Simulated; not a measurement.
# Hf2As2Ge2S2K4, PBEsol: a self-consistent calculation at fixed positions

Program: an electronic-structure code (development build), plane waves with its own PAW datasets. The cell is a stack of two films. It was generated, and needn't be a real material.

## Input

Lengths are in Å, energies in eV and positions fractional. Keys for the starting density, mixing and convergence are left out.

```yaml
crystal:
  lattice:
    - [4.353913, -0.028731, 0.000714]
    - [-2.152075, -3.813975, -0.008843]
    - [0.003228, 0.044279, 19.79275]
  atoms:
    - { symbol: Hf, position: [0.594808, 0.665374, 0.165923] }
    - { symbol: Hf, position: [0.426716, 0.128518, 0.356392] }
    - { symbol: As, position: [0.674282, 0.697938, 0.039324] }
    - { symbol: As, position: [0.376499, 0.141785, 0.226107] }
    - { symbol: Ge, position: [0.068916, 0.424823, 0.261212] }
    - { symbol: Ge, position: [0.136067, 0.399337, 0.056321] }
    - { symbol: S, position: [0.36119, 0.431823, 0.544727] }
    - { symbol: S, position: [0.737798, 0.100194, 0.844914] }
    - { symbol: K, position: [0.705216, 0.080683, 0.615688] }
    - { symbol: K, position: [0.099969, 0.719629, 0.910271] }
    - { symbol: K, position: [0.099553, 0.737222, 0.484368] }
    - { symbol: K, position: [0.355519, 0.35123, 0.753903] }
kpoints:
  mp_grid: { grid: [5, 5, 1], shift: [0.0, 0.0, 0.0] }
magnetization:
  spin_polarized: false
scf:
  occupations: { method: fermi_dirac }
  lower_state_search: "off"
hamiltonian:
  pseudopotentials: { kind: paw }
  xc: pbesol
basis:
  ecutwfc: 420
```

## Result

- Free energy: -57161.6189 eV per cell, -4763.4682 eV per atom (its zero depends on the PAW datasets)
- Energy extrapolated to zero smearing: -57161.4913 eV per cell
- Valence electrons: 158
- k-points at the start of the run: 13
- Spin: not polarised

Electrons near each atom are the smooth valence density's integral over a sphere (radii in Å: Hf 1.40, As 1.40, Ge 1.40, S 1.32, K 1.40). The spheres may overlap, only waves up to 11 Å⁻¹ are summed, and the values aren't ionic charges.

| Atom | Electrons |
|---|---|
| Hf 1 | 24.14 |
| Hf 2 | 23.71 |
| As 3 | 14.41 |
| As 4 | 14.56 |
| Ge 5 | 13.02 |
| Ge 6 | 13.16 |
| S 7 | 5.37 |
| S 8 | 5.25 |
| K 9 | 7.93 |
| K 10 | 7.97 |
| K 11 | 8.06 |
| K 12 | 7.87 |

Long-wave Fourier components of the smooth valence density, as its integral over the cell times exp(-iG·r), in electrons:

| h k l | d, Å | Re | Im |
|---|---|---|---|
| 0 0 1 | 19.793 | 15.6 | -54.2 |
| 0 0 2 | 9.896 | -14.9 | -11.7 |
| 0 0 3 | 6.598 | -2.60 | 3.51 |
| 0 0 4 | 4.948 | 0.75 | -11.8 |
| 0 0 5 | 3.958 | 14.4 | -0.94 |
| 0 1 0 | 3.828 | -11.9 | -6.24 |
| 1 0 0 | 3.806 | -28.9 | -13.4 |
| 1 -1 0 | 3.763 | 11.3 | -0.64 |
| 0 1 -1 | 3.761 | -19.8 | 16.8 |
| 0 1 1 | 3.755 | -26.2 | 27.6 |
| 1 0 -1 | 3.739 | 14.8 | -8.23 |
| 1 0 1 | 3.736 | -5.14 | 34.4 |
| 1 -1 1 | 3.699 | 12.4 | 15.5 |
| 1 -1 -1 | 3.696 | 31.5 | 30.5 |

This state isn't known to be the ground state.
